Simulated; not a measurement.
# CoO2H2, PBE +U with spin-orbit coupling: a self-consistent calculation at fixed positions

Program: an electronic-structure code (development build), plane waves with its own PAW datasets. The cell matches entry 1548810 of the Crystallography Open Database, at 1.006 times its volume per atom.

## Input

Lengths are in Å, energies in eV and positions fractional. Keys for the starting density, mixing and convergence are left out.

```yaml
crystal:
  lattice:
    - [3.192462, 0.0, 0.0]
    - [-1.596231, 2.764756, 0.0]
    - [0.0, 0.0, 4.662437]
  atoms:
    - { symbol: Co, position: [0.0, 0.0, 0.0], spin: 3, spin_axis: [-0.89404, -0.2409, -0.37771] }
    - { symbol: O, position: [0.3333, 0.6667, 0.2246] }
    - { symbol: O, position: [0.6667, 0.3333, 0.7754] }
    - { symbol: H, position: [0.3333, 0.6667, 0.429] }
    - { symbol: H, position: [0.6667, 0.3333, 0.571] }
kpoints:
  mp_grid: { grid: [6, 6, 4], shift: [0.0, 0.0, 0.0] }
magnetization:
  noncollinear: true
  spin_orbit: true
scf:
  occupations: { method: gaussian, width: 0.0225 }
hamiltonian:
  pseudopotentials: { kind: paw_fr }
  xc: pbe
  hubbard:
    projectors: all-electron-ortho-atomic
    sites: [{ species: Co, l: d, u_eff: 2.6 }]
basis:
  ecutwfc: 420
```

## Result

- Free energy: -6291.5857 eV per cell, -1258.3171 eV per atom (its zero depends on the PAW datasets)
- Energy extrapolated to zero smearing: -6291.5857 eV per cell
- Valence electrons: 31
- k-points at the start of the run: 76
- Spin: spinor wavefunctions
- Total spin moment of the cell: about (-2.3, -1.2, -1.5) μB

Electrons near each atom are the smooth valence density's integral over a sphere (radii in Å: Co 1.39, O 0.95, H 0.66). The spheres may overlap, only waves up to 11 Å⁻¹ are summed, and the values aren't ionic charges. The spin moments are the program's own, under a smooth weight round each atom that overlaps its neighbours', so an atom can show some of a neighbour's spin and they needn't add up to the total.

| Atom | Electrons | Spin moment (x, y, z), μB |
|---|---|---|
| Co 1 | 16.36 | -1.98, -1.05, -1.31 |
| O 2 | 5.88 | -0.21, -0.11, -0.14 |
| O 3 | 5.88 | -0.21, -0.11, -0.14 |
| H 4 | 1.09 | -0.07, -0.04, -0.04 |
| H 5 | 1.09 | -0.07, -0.04, -0.04 |

Eigenvalues of the Hubbard occupation matrices (spin and orbital together):

- Co 1 3d: 0.04 0.13 0.14 0.99 0.99 1.00 1.00 1.00 1.00 1.00

Long-wave Fourier components of the smooth valence density, as its integral over the cell times exp(-iG·r), in electrons:

| h k l | d, Å | Re | Im |
|---|---|---|---|
| 0 0 1 | 4.662 | 15.0 | 0.00 |
| 0 1 0 | 2.765 | 7.23 | 0.00 |
| 1 0 0 | 2.765 | 7.26 | 0.00 |
| 1 -1 0 | 2.765 | 7.22 | 0.00 |
| 0 1 1 | 2.378 | 17.4 | 0.00 |
| 0 1 -1 | 2.378 | 3.96 | 0.00 |
| 1 0 1 | 2.378 | 4.04 | 0.00 |
| 1 0 -1 | 2.378 | 17.4 | 0.00 |
| 1 -1 1 | 2.378 | 17.4 | 0.00 |
| 1 -1 -1 | 2.378 | 3.96 | 0.00 |
| 0 0 2 | 2.331 | 4.12 | 0.00 |
| 0 1 2 | 1.782 | 11.9 | 0.00 |
| 0 1 -2 | 1.782 | 9.91 | 0.00 |
| 1 0 2 | 1.782 | 10.1 | 0.00 |

This state isn't known to be the ground state.
